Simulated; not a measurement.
# Bi5S6O4, a composed functional: a self-consistent calculation at fixed positions

Program: an electronic-structure code (development build), plane waves with its own PAW datasets. The cell is a crystal's, with a point defect. It was generated, and needn't be a real material.

## Input

Lengths are in Å, energies in eV and positions fractional. Keys for the starting density, mixing and convergence are left out.

```yaml
crystal:
  lattice:
    - [-0.051223, 3.99783, 0.003883]
    - [3.943099, -0.051223, -0.029698]
    - [2.100462, 1.953099, -21.044944]
  atoms:
    - { symbol: Bi, position: [0.162846, 0.01569, 0.902557] }
    - { symbol: Bi, position: [0.980605, 0.910052, 0.126139] }
    - { symbol: Bi, position: [0.177344, 0.176874, 0.592934] }
    - { symbol: Bi, position: [0.764826, 0.764281, 0.435695] }
    - { symbol: Bi, position: [0.651082, 0.651257, 0.761697] }
    - { symbol: S, position: [0.11656, 0.115499, 0.70175] }
    - { symbol: S, position: [0.895992, 0.884689, 0.277595] }
    - { symbol: S, position: [0.355988, 0.254476, 0.436789] }
    - { symbol: S, position: [0.725349, 0.758111, 0.565525] }
    - { symbol: S, position: [0.441969, 0.464332, 0.041061] }
    - { symbol: S, position: [0.509982, 0.505659, 0.964071] }
    - { symbol: O, position: [0.571716, 0.08347, 0.83431] }
    - { symbol: O, position: [0.057304, 0.587574, 0.830391] }
    - { symbol: O, position: [0.422323, 0.86926, 0.179661] }
    - { symbol: O, position: [0.899575, 0.36831, 0.180693] }
kpoints:
  mp_grid: { grid: [5, 5, 1], shift: [0.5, 0.5, 0.5] }
magnetization:
  spin_polarized: false
scf:
  occupations: { method: fermi_dirac }
  lower_state_search: "off"
hamiltonian:
  pseudopotentials: { kind: paw }
  xc: { exchange: r2scan, correlation: pbe }
total_charge: 1
basis:
  ecutwfc: 500
```

## Result

- Free energy: -69752.6752 eV per cell, -4650.1783 eV per atom (its zero depends on the PAW datasets)
- Energy extrapolated to zero smearing: -69752.5290 eV per cell
- Valence electrons: 134
- k-points at the start of the run: 13
- Spin: not polarised

Electrons near each atom are the smooth valence density's integral over a sphere (radii in Å: Bi 1.40, S 1.32, O 0.95). The spheres may overlap, only waves up to 11 Å⁻¹ are summed, and the values aren't ionic charges.

| Atom | Electrons |
|---|---|
| Bi 1 | 12.61 |
| Bi 2 | 12.57 |
| Bi 3 | 12.80 |
| Bi 4 | 12.60 |
| Bi 5 | 12.46 |
| S 6 | 5.48 |
| S 7 | 4.67 |
| S 8 | 5.37 |
| S 9 | 5.36 |
| S 10 | 6.10 |
| S 11 | 6.19 |
| O 12 | 5.64 |
| O 13 | 5.57 |
| O 14 | 5.43 |
| O 15 | 5.42 |

Long-wave Fourier components of the smooth valence density, as its integral over the cell times exp(-iG·r), in electrons:

| h k l | d, Å | Re | Im |
|---|---|---|---|
| 0 0 1 | 21.030 | 6.46 | 14.2 |
| 0 0 2 | 10.515 | -0.13 | -2.17 |
| 0 0 3 | 7.010 | -29.8 | -4.65 |
| 0 0 4 | 5.258 | -15.5 | 9.74 |
| 0 0 5 | 4.206 | 14.0 | 5.48 |
| 1 0 0 | 3.979 | 9.84 | 2.00 |
| 1 0 1 | 3.978 | 8.62 | -14.4 |
| 0 1 1 | 3.930 | 7.02 | -1.97 |
| 0 1 0 | 3.919 | 15.9 | 12.3 |
| 1 0 -1 | 3.845 | -7.53 | -1.47 |
| 1 0 2 | 3.842 | -8.78 | -18.5 |
| 0 1 2 | 3.809 | -6.92 | -9.63 |
| 0 1 -1 | 3.780 | -5.38 | 5.13 |
| 1 0 -2 | 3.612 | 2.13 | 1.82 |

This state isn't known to be the ground state.
